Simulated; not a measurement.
# RhMn3NSe3Cd, r2SCAN: a self-consistent calculation at fixed positions

Program: an electronic-structure code (development build), plane waves with its own PAW datasets. The cell is a stack of two films. It was generated, and needn't be a real material.

## Input

Lengths are in Å, energies in eV and positions fractional. Keys for the starting density, mixing and convergence are left out.

```yaml
crystal:
  lattice:
    - [4.238106, -0.004269, 0.003971]
    - [-0.0051, 5.056946, 0.002866]
    - [0.007251, 0.004382, 7.742079]
  atoms:
    - { symbol: Rh, position: [0.128645, 0.509008, 0.28727] }
    - { symbol: Mn, position: [0.135799, 0.99162, 0.279353] }
    - { symbol: Mn, position: [0.632914, 0.731459, 0.102391] }
    - { symbol: Mn, position: [0.607785, 0.254364, 0.095954] }
    - { symbol: "N", position: [0.614277, 0.006016, 0.29451] }
    - { symbol: Se, position: [0.204626, 0.573739, 0.54946] }
    - { symbol: Se, position: [0.702322, 0.049093, 0.540632] }
    - { symbol: Cd, position: [0.20596, 0.059783, 0.813947] }
    - { symbol: Se, position: [0.699705, 0.574082, 0.818063] }
kpoints:
  mp_grid: { grid: [4, 4, 3], shift: [0.0, 0.0, 0.5] }
magnetization:
  spin_polarized: false
scf:
  occupations: { method: fermi_dirac }
  lower_state_search: "off"
hamiltonian:
  pseudopotentials: { kind: paw }
  xc: r2scan
basis:
  ecutwfc: 500
```

## Result

- Free energy: -43207.4601 eV per cell, -4800.8289 eV per atom (its zero depends on the PAW datasets)
- Energy extrapolated to zero smearing: -43207.2475 eV per cell
- Valence electrons: 135
- k-points at the start of the run: 26
- Spin: not polarised

Electrons near each atom are the smooth valence density's integral over a sphere (radii in Å: Rh 1.40, Mn 1.40, N 1.02, Se 1.40, Cd 1.40). The spheres may overlap, only waves up to 11 Å⁻¹ are summed, and the values aren't ionic charges.

| Atom | Electrons |
|---|---|
| Rh 1 | 16.52 |
| Mn 2 | 14.51 |
| Mn 3 | 14.56 |
| Mn 4 | 14.45 |
| N 5 | 4.90 |
| Se 6 | 15.30 |
| Se 7 | 15.04 |
| Cd 8 | 18.54 |
| Se 9 | 14.96 |

Long-wave Fourier components of the smooth valence density, as its integral over the cell times exp(-iG·r), in electrons:

| h k l | d, Å | Re | Im |
|---|---|---|---|
| 0 0 1 | 7.742 | 0.14 | -11.0 |
| 0 1 0 | 5.057 | 5.43 | 3.13 |
| 1 0 0 | 4.238 | -3.45 | -2.63 |
| 0 1 1 | 4.236 | -0.55 | -1.30 |
| 0 1 -1 | 4.232 | -2.44 | -3.06 |
| 0 0 2 | 3.871 | -16.0 | -3.15 |
| 1 0 1 | 3.720 | -18.2 | 12.0 |
| 1 0 -1 | 3.715 | -13.8 | 17.6 |
| 1 -1 0 | 3.251 | 0.35 | -2.68 |
| 1 1 0 | 3.245 | -3.46 | 0.53 |
| 0 1 2 | 3.075 | -3.75 | 3.80 |
| 0 1 -2 | 3.072 | -5.46 | -4.75 |
| 1 -1 1 | 2.999 | 34.4 | -13.4 |
| 1 -1 -1 | 2.997 | 10.2 | -39.2 |

This state isn't known to be the ground state.
